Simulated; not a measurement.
# In4Zr4Sn4, a composed functional: a self-consistent calculation at fixed positions

Program: an electronic-structure code (development build), plane waves with its own PAW datasets. The cell is a known structure type with other elements put in, at an estimated volume, with no exact symmetry. It was generated, and needn't be a real material.

## Input

Lengths are in Å, energies in eV and positions fractional. Keys for the starting density, mixing and convergence are left out.

```yaml
crystal:
  lattice:
    - [4.47327134, 0.02189255, -0.01462809]
    - [-2.21767656, 3.82206619, -0.00109603]
    - [-0.05998009, -0.03981775, 18.2585633]
  atoms:
    - { symbol: In, position: [0.339159, 0.658306, 0.163203] }
    - { symbol: In, position: [0.689751, 0.350471, 0.66055] }
    - { symbol: In, position: [0.342152, 0.666433, 0.337659] }
    - { symbol: In, position: [0.663957, 0.330095, 0.840534] }
    - { symbol: Zr, position: [0.995448, 0.993227, 0.998585] }
    - { symbol: Zr, position: [0.994753, 0.000996, 0.500642] }
    - { symbol: Sn, position: [0.335861, 0.658671, 0.615052] }
    - { symbol: Sn, position: [0.673177, 0.346338, 0.117869] }
    - { symbol: Sn, position: [0.344935, 0.669063, 0.8851] }
    - { symbol: Sn, position: [0.665814, 0.334701, 0.383231] }
    - { symbol: Zr, position: [0.006619, 0.005756, 0.250213] }
    - { symbol: Zr, position: [0.002136, 0.005337, 0.751001] }
kpoints:
  mp_grid: { grid: [5, 5, 1], shift: [0.5, 0.5, 0.5] }
magnetization:
  spin_polarized: false
scf:
  occupations: { method: fermi_dirac }
  lower_state_search: "off"
hamiltonian:
  pseudopotentials: { kind: paw }
  xc: { exchange: { rpw86: 0.44, pbe: 0.56 }, correlation: lda }
basis:
  ecutwfc: 420
```

## Result

- Free energy: -64087.6123 eV per cell, -5340.6344 eV per atom (its zero depends on the PAW datasets)
- Energy extrapolated to zero smearing: -64087.4185 eV per cell
- Valence electrons: 156
- k-points at the start of the run: 13
- Spin: not polarised

Electrons near each atom are the smooth valence density's integral over a sphere (radii in Å: In 1.40, Zr 1.40, Sn 1.40). The spheres may overlap, only waves up to 11 Å⁻¹ are summed, and the values aren't ionic charges.

| Atom | Electrons |
|---|---|
| In 1 | 11.79 |
| In 2 | 11.77 |
| In 3 | 11.79 |
| In 4 | 11.78 |
| Zr 5 | 9.82 |
| Zr 6 | 9.82 |
| Sn 7 | 12.45 |
| Sn 8 | 12.45 |
| Sn 9 | 12.46 |
| Sn 10 | 12.45 |
| Zr 11 | 10.03 |
| Zr 12 | 10.00 |

Long-wave Fourier components of the smooth valence density, as its integral over the cell times exp(-iG·r), in electrons:

| h k l | d, Å | Re | Im |
|---|---|---|---|
| 0 0 1 | 18.258 | 0.02 | -0.38 |
| 0 0 2 | 9.129 | -15.6 | 0.38 |
| 0 0 3 | 6.086 | -0.30 | 2.16 |
| 0 0 4 | 4.564 | -32.3 | 0.54 |
| 1 0 0 | 3.880 | -8.04 | 1.64 |
| 1 -1 0 | 3.847 | -5.57 | 1.45 |
| 0 1 0 | 3.833 | -10.1 | 0.22 |
| 1 0 -1 | 3.801 | 3.95 | -1.09 |
| 1 0 1 | 3.789 | -5.20 | 1.09 |
| 1 -1 -1 | 3.767 | -3.26 | 0.02 |
| 1 -1 1 | 3.762 | 4.15 | -1.17 |
| 0 1 -1 | 3.754 | -3.58 | 0.01 |
| 0 1 1 | 3.748 | 4.22 | 0.79 |
| 0 0 5 | 3.652 | 0.26 | 1.16 |

This state isn't known to be the ground state.
